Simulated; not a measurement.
# Au2La, a composed functional: a self-consistent calculation at fixed positions

Program: an electronic-structure code (development build), plane waves with its own PAW datasets. The cell is a known structure type with other elements put in, at an estimated volume. It was generated, and needn't be a real material.

## Input

Lengths are in Å, energies in eV and positions fractional. Keys for the starting density, mixing and convergence are left out.

```yaml
crystal:
  lattice:
    - [2.43816, 4.223015, 0.0]
    - [-2.43816, 4.223015, 0.0]
    - [0.0, 0.0, 3.153537]
  atoms:
    - { symbol: Au, position: [0.3333, 0.3334, 0.5] }
    - { symbol: Au, position: [0.6666, 0.6667, 0.5] }
    - { symbol: La, position: [0.0, 0.0, 0.0] }
kpoints:
  mp_grid: { grid: [4, 4, 6], shift: [0.0, 0.0, 0.0] }
magnetization:
  spin_polarized: false
scf:
  occupations: { method: tetrahedron }
  lower_state_search: "off"
hamiltonian:
  pseudopotentials: { kind: paw }
  xc: { exchange: r2scan, correlation: pbe }
basis:
  ecutwfc: 500
```

## Result

- Free energy: -32589.6148 eV per cell, -10863.2049 eV per atom (its zero depends on the PAW datasets)
- Valence electrons: 49
- k-points at the start of the run: 28
- Spin: not polarised

Electrons near each atom are the smooth valence density's integral over a sphere (radii in Å: Au 1.40, La 1.40). The spheres may overlap, only waves up to 11 Å⁻¹ are summed, and the values aren't ionic charges.

| Atom | Electrons |
|---|---|
| Au 1 | 17.95 |
| Au 2 | 17.95 |
| La 3 | 8.30 |

Long-wave Fourier components of the smooth valence density, as the integral over the cell of the density times exp(-iG·r), in electrons:

| h k l | d, Å | Re | Im |
|---|---|---|---|
| 0 1 0 | 4.223 | -8.49 | 0.00 |
| 1 0 0 | 4.223 | -8.49 | 0.00 |
| 1 1 0 | 4.223 | -8.48 | 0.00 |
| 0 0 1 | 3.154 | -20.3 | 0.00 |
| 0 1 1 | 2.527 | 12.6 | 0.00 |
| 0 1 -1 | 2.527 | 12.6 | 0.00 |
| 1 0 1 | 2.527 | 12.6 | 0.00 |
| 1 0 -1 | 2.527 | 12.6 | 0.00 |
| 1 1 1 | 2.527 | 12.6 | 0.00 |
| 1 1 -1 | 2.527 | 12.6 | 0.00 |
| 1 -1 0 | 2.438 | 21.4 | 0.01 |
| 1 2 0 | 2.438 | 21.4 | -0.01 |
| 2 1 0 | 2.438 | 21.4 | 0.01 |
| 0 2 0 | 2.111 | -6.06 | 0.00 |

This state isn't known to be the ground state.
